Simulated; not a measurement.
# Ca2Ag2Bi2, a composed functional: a self-consistent calculation at fixed positions

Program: an electronic-structure code (development build), plane waves with its own PAW datasets. The cell is a known structure type with other elements put in, at an estimated volume. It was generated, and needn't be a real material.

## Input

Lengths are in Å, energies in eV and positions fractional. Keys for the starting density, mixing and convergence are left out.

```yaml
crystal:
  lattice:
    - [4.831125, 0.0, 0.0]
    - [-2.415563, 4.183877, 0.0]
    - [0.0, 0.0, 8.401957]
  atoms:
    - { symbol: Ca, position: [0.0, 0.0, 0.0] }
    - { symbol: Ca, position: [0.0, 0.0, 0.5] }
    - { symbol: Ag, position: [0.3333, 0.6667, 0.25] }
    - { symbol: Ag, position: [0.6666, 0.3333, 0.75] }
    - { symbol: Bi, position: [0.3333, 0.6667, 0.75] }
    - { symbol: Bi, position: [0.6666, 0.3333, 0.25] }
kpoints:
  mp_grid: { grid: [3, 3, 1], shift: [0, 0, 0] }
magnetization:
  spin_polarized: false
scf:
  occupations: { method: fermi_dirac }
hamiltonian:
  pseudopotentials: { kind: paw }
  xc:
    exchange: pbe
    correlation: pbe
    exx: { coeff: 0.2, omega: 0.196 }
basis:
  ecutwfc: 420
```

## Result

The hybrid ran on the mesh above. Its free energy and density were then corrected to a 4×4×2 mesh, by adding the change that a PBE run showed between the two meshes.

- Free energy: -43623.7361 eV per cell, -7270.6227 eV per atom (its zero depends on the PAW datasets)
- Valence electrons: 88
- k-points at the start of the run: 4
- Spin: not polarised

Electrons near each atom are the smooth valence density's integral over a sphere (radii in Å: Ca 1.40, Ag 1.40, Bi 1.40). The spheres may overlap, only waves up to 11 Å⁻¹ are summed, and the values aren't ionic charges.

| Atom | Electrons |
|---|---|
| Ca 1 | 8.29 |
| Ca 2 | 8.29 |
| Ag 3 | 18.11 |
| Ag 4 | 18.11 |
| Bi 5 | 13.00 |
| Bi 6 | 13.00 |

Long-wave Fourier components of the smooth valence density, as the integral over the cell of the density times exp(-iG·r), in electrons:

| h k l | d, Å | Re | Im |
|---|---|---|---|
| 0 0 2 | 4.201 | -37.7 | 0.00 |
| 0 1 0 | 4.184 | -12.0 | 0.00 |
| 1 0 0 | 4.184 | -12.0 | -0.01 |
| 1 -1 0 | 4.184 | -12.0 | -0.01 |
| 0 1 1 | 3.745 | 8.15 | 0.00 |
| 0 1 -1 | 3.745 | -8.15 | 0.00 |
| 1 0 1 | 3.745 | -8.14 | 0.00 |
| 1 0 -1 | 3.745 | 8.14 | 0.00 |
| 1 -1 1 | 3.745 | 8.14 | 0.00 |
| 1 -1 -1 | 3.745 | -8.14 | 0.00 |
| 0 1 2 | 2.965 | 31.3 | 0.00 |
| 0 1 -2 | 2.965 | 31.3 | 0.00 |
| 1 0 2 | 2.965 | 31.3 | 0.01 |
| 1 0 -2 | 2.965 | 31.3 | 0.01 |

This state isn't known to be the ground state.
